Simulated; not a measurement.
# Fe2O8Ga2, a composed functional: a self-consistent calculation at fixed positions

Program: an electronic-structure code (development build), plane waves with its own PAW datasets. The cell is a known structure type with other elements put in, at an estimated volume. It was generated, and needn't be a real material.

## Input

Lengths are in Å, energies in eV and positions fractional. Keys for the starting density, mixing and convergence are left out.

```yaml
crystal:
  lattice:
    - [0.0, 4.77765949, 0.0]
    - [4.77765949, 0.0, 0.0]
    - [2.38882974, 2.38882974, -5.17923378]
  atoms:
    - { symbol: Fe, position: [0.5, 0.5, 0.0] }
    - { symbol: Fe, position: [0.25, 0.75, 0.5] }
    - { symbol: O, position: [0.2548, 0.3486, 0.8356] }
    - { symbol: O, position: [0.0986, 0.1596, 0.3356] }
    - { symbol: O, position: [0.9096, 0.8158, 0.8356] }
    - { symbol: O, position: [0.5658, 0.5048, 0.3356] }
    - { symbol: O, position: [0.4952, 0.9014, 0.6644] }
    - { symbol: O, position: [0.6514, 0.0904, 0.1644] }
    - { symbol: O, position: [0.8404, 0.4342, 0.6644] }
    - { symbol: O, position: [0.1842, 0.7452, 0.1644] }
    - { symbol: Ga, position: [0.0, 0.0, 0.0] }
    - { symbol: Ga, position: [0.75, 0.25, 0.5] }
kpoints:
  mp_grid: { grid: [4, 4, 4], shift: [0.0, 0.0, 0.5] }
magnetization:
  spin_polarized: false
scf:
  occupations: { method: fermi_dirac }
  lower_state_search: "off"
hamiltonian:
  pseudopotentials: { kind: paw }
  xc: { exchange: { rpw86: 0.19, b88: 0.81 }, correlation: lda }
basis:
  ecutwfc: 420
```

## Result

- Free energy: -21305.9595 eV per cell, -1775.4966 eV per atom (its zero depends on the PAW datasets)
- Energy extrapolated to zero smearing: -21305.7728 eV per cell
- Valence electrons: 106
- k-points at the start of the run: 12
- Spin: not polarised

Electrons near each atom are the smooth valence density's integral over a sphere (radii in Å: Fe 1.40, O 0.95, Ga 1.40). The spheres may overlap, only waves up to 11 Å⁻¹ are summed, and the values aren't ionic charges.

| Atom | Electrons |
|---|---|
| Fe 1 | 15.40 |
| Fe 2 | 15.40 |
| O 3 | 5.66 |
| O 4 | 5.66 |
| O 5 | 5.66 |
| O 6 | 5.66 |
| O 7 | 5.66 |
| O 8 | 5.66 |
| O 9 | 5.66 |
| O 10 | 5.66 |
| Ga 11 | 14.34 |
| Ga 12 | 14.34 |

Long-wave Fourier components of the smooth valence density, as its integral over the cell times exp(-iG·r), in electrons:

| h k l | d, Å | Re | Im |
|---|---|---|---|
| 0 1 1 | 4.338 | -2.29 | -2.29 |
| 1 0 1 | 4.338 | -2.29 | 2.29 |
| 0 1 0 | 4.338 | -2.29 | 2.29 |
| 1 0 0 | 4.338 | -2.29 | -2.29 |
| 1 -1 1 | 2.830 | 38.2 | 0.00 |
| 1 -1 -1 | 2.830 | 38.2 | 0.00 |
| 1 1 0 | 2.830 | 38.2 | 0.00 |
| 1 1 2 | 2.830 | 38.2 | 0.00 |
| 0 1 2 | 2.799 | 2.83 | -2.83 |
| 0 1 -1 | 2.799 | 2.83 | 2.83 |
| 1 0 2 | 2.799 | 2.83 | 2.83 |
| 1 0 -1 | 2.799 | 2.83 | -2.83 |
| 0 0 2 | 2.590 | 22.1 | 0.00 |
| 0 2 1 | 2.389 | 12.3 | 0.00 |

This state isn't known to be the ground state.
